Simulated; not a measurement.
# Ni4C4, r2SCAN: a self-consistent calculation at fixed positions

Program: an electronic-structure code (development build), plane waves with its own PAW datasets. The cell is a known structure type with other elements put in, at an estimated volume. It was generated, and needn't be a real material.

## Input

Lengths are in Å, energies in eV and positions fractional. Keys for the starting density, mixing and convergence are left out.

```yaml
crystal:
  lattice:
    - [4.592052, 0.0, 0.0]
    - [0.0, 2.925186, 0.0]
    - [0.0, 0.0, 4.902546]
  atoms:
    - { symbol: Ni, position: [0.05, 0.25, 0.21] }
    - { symbol: Ni, position: [0.45, 0.75, 0.71] }
    - { symbol: Ni, position: [0.55, 0.25, 0.29] }
    - { symbol: Ni, position: [0.95, 0.75, 0.79] }
    - { symbol: C, position: [0.21, 0.25, 0.58] }
    - { symbol: C, position: [0.29, 0.75, 0.08] }
    - { symbol: C, position: [0.71, 0.25, 0.92] }
    - { symbol: C, position: [0.79, 0.75, 0.42] }
kpoints:
  mp_grid: { grid: [4, 6, 4], shift: [0.5, 0.0, 0.5] }
magnetization:
  spin_polarized: false
scf:
  occupations: { method: methfessel_paxton, width: 0.0566 }
  lower_state_search: "off"
hamiltonian:
  pseudopotentials: { kind: paw }
  xc: r2scan
basis:
  ecutwfc: 500
```

## Result

- Free energy: -24380.4625 eV per cell, -3047.5578 eV per atom (its zero depends on the PAW datasets)
- Energy extrapolated to zero smearing: -24380.4619 eV per cell
- Valence electrons: 88
- k-points at the start of the run: 16
- Spin: not polarised

Electrons near each atom are the smooth valence density's integral over a sphere (radii in Å: Ni 1.38, C 1.06). The spheres may overlap, only waves up to 11 Å⁻¹ are summed, and the values aren't ionic charges.

| Atom | Electrons |
|---|---|
| Ni 1 | 18.74 |
| Ni 2 | 18.74 |
| Ni 3 | 18.74 |
| Ni 4 | 18.74 |
| C 5 | 3.79 |
| C 6 | 3.79 |
| C 7 | 3.79 |
| C 8 | 3.79 |

Long-wave Fourier components of the smooth valence density, as its integral over the cell times exp(-iG·r), in electrons:

| h k l | d, Å | Re | Im |
|---|---|---|---|
| 1 0 1 | 3.352 | 11.2 | 0.00 |
| 1 0 -1 | 3.352 | 11.2 | 0.00 |
| 0 1 1 | 2.512 | -44.2 | 0.00 |
| 0 1 -1 | 2.512 | 44.2 | 0.00 |
| 0 0 2 | 2.451 | -38.8 | 0.00 |
| 2 0 0 | 2.296 | 32.0 | 0.00 |
| 1 1 1 | 2.204 | 1.41 | 0.00 |
| 1 1 -1 | 2.204 | 1.41 | 0.00 |
| 1 -1 1 | 2.204 | -1.41 | 0.00 |
| 1 -1 -1 | 2.204 | -1.41 | 0.00 |
| 1 0 2 | 2.163 | -11.2 | 0.00 |
| 1 0 -2 | 2.163 | 11.2 | 0.00 |
| 2 0 1 | 2.079 | -23.6 | 0.00 |
| 2 0 -1 | 2.079 | 23.6 | 0.00 |

This state isn't known to be the ground state.
